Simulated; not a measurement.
# BaLa2NiO5, a composed functional: a self-consistent calculation at fixed positions

Program: an electronic-structure code (development build), plane waves with its own PAW datasets. The cell is a known structure type with other elements put in, at an estimated volume. It was generated, and needn't be a real material.

## Input

Lengths are in Å, energies in eV and positions fractional. Keys for the starting density, mixing and convergence are left out.

```yaml
crystal:
  lattice:
    - [0.0, 5.940859, 0.0]
    - [3.834719, 0.0, 0.0]
    - [1.917359, 2.97043, -5.833199]
  atoms:
    - { symbol: Ba, position: [0.0, 0.0, 0.0] }
    - { symbol: La, position: [0.7023, 0.2023, 0.5954] }
    - { symbol: La, position: [0.2977, 0.7977, 0.4046] }
    - { symbol: Ni, position: [0.5, 0.5, 0.0] }
    - { symbol: O, position: [0.112, 0.356, 0.288] }
    - { symbol: O, position: [0.6, 0.356, 0.288] }
    - { symbol: O, position: [0.888, 0.644, 0.712] }
    - { symbol: O, position: [0.4, 0.644, 0.712] }
    - { symbol: O, position: [0.5, 0.0, 0.0] }
kpoints:
  mp_grid: { grid: [4, 5, 3], shift: [0.5, 0.5, 0.0] }
magnetization:
  spin_polarized: false
scf:
  occupations: { method: fermi_dirac }
  lower_state_search: "off"
hamiltonian:
  pseudopotentials: { kind: paw }
  xc: { exchange: r2scan, correlation: pbe }
basis:
  ecutwfc: 500
```

## Result

- Free energy: -27192.1252 eV per cell, -3021.3472 eV per atom (its zero depends on the PAW datasets)
- Energy extrapolated to zero smearing: -27192.0534 eV per cell
- Valence electrons: 80
- k-points at the start of the run: 30
- Spin: not polarised

Electrons near each atom are the smooth valence density's integral over a sphere (radii in Å: Ba 1.40, La 1.40, Ni 1.38, O 0.95). The spheres may overlap, only waves up to 11 Å⁻¹ are summed, and the values aren't ionic charges.

| Atom | Electrons |
|---|---|
| Ba 1 | 7.34 |
| La 2 | 8.38 |
| La 3 | 8.38 |
| Ni 4 | 17.87 |
| O 5 | 5.71 |
| O 6 | 5.71 |
| O 7 | 5.71 |
| O 8 | 5.71 |
| O 9 | 5.81 |

Long-wave Fourier components of the smooth valence density, as its integral over the cell times exp(-iG·r), in electrons:

| h k l | d, Å | Re | Im |
|---|---|---|---|
| 0 0 1 | 5.833 | 10.6 | 0.00 |
| 1 0 0 | 5.294 | -20.1 | 0.00 |
| 1 0 1 | 5.294 | -20.1 | 0.00 |
| 0 1 0 | 3.643 | -14.4 | 0.00 |
| 0 1 1 | 3.643 | -14.4 | 0.00 |
| 1 0 2 | 3.254 | -6.92 | 0.00 |
| 1 0 -1 | 3.254 | -6.92 | 0.00 |
| 1 1 1 | 3.222 | 4.50 | 0.00 |
| 1 -1 0 | 3.222 | 4.50 | 0.00 |
| 2 0 1 | 2.970 | 11.0 | 0.00 |
| 0 0 2 | 2.917 | 7.91 | 0.00 |
| 1 1 2 | 2.820 | 17.7 | 0.00 |
| 1 1 0 | 2.820 | 17.7 | 0.00 |
| 1 -1 1 | 2.820 | 17.7 | 0.00 |

This state isn't known to be the ground state.
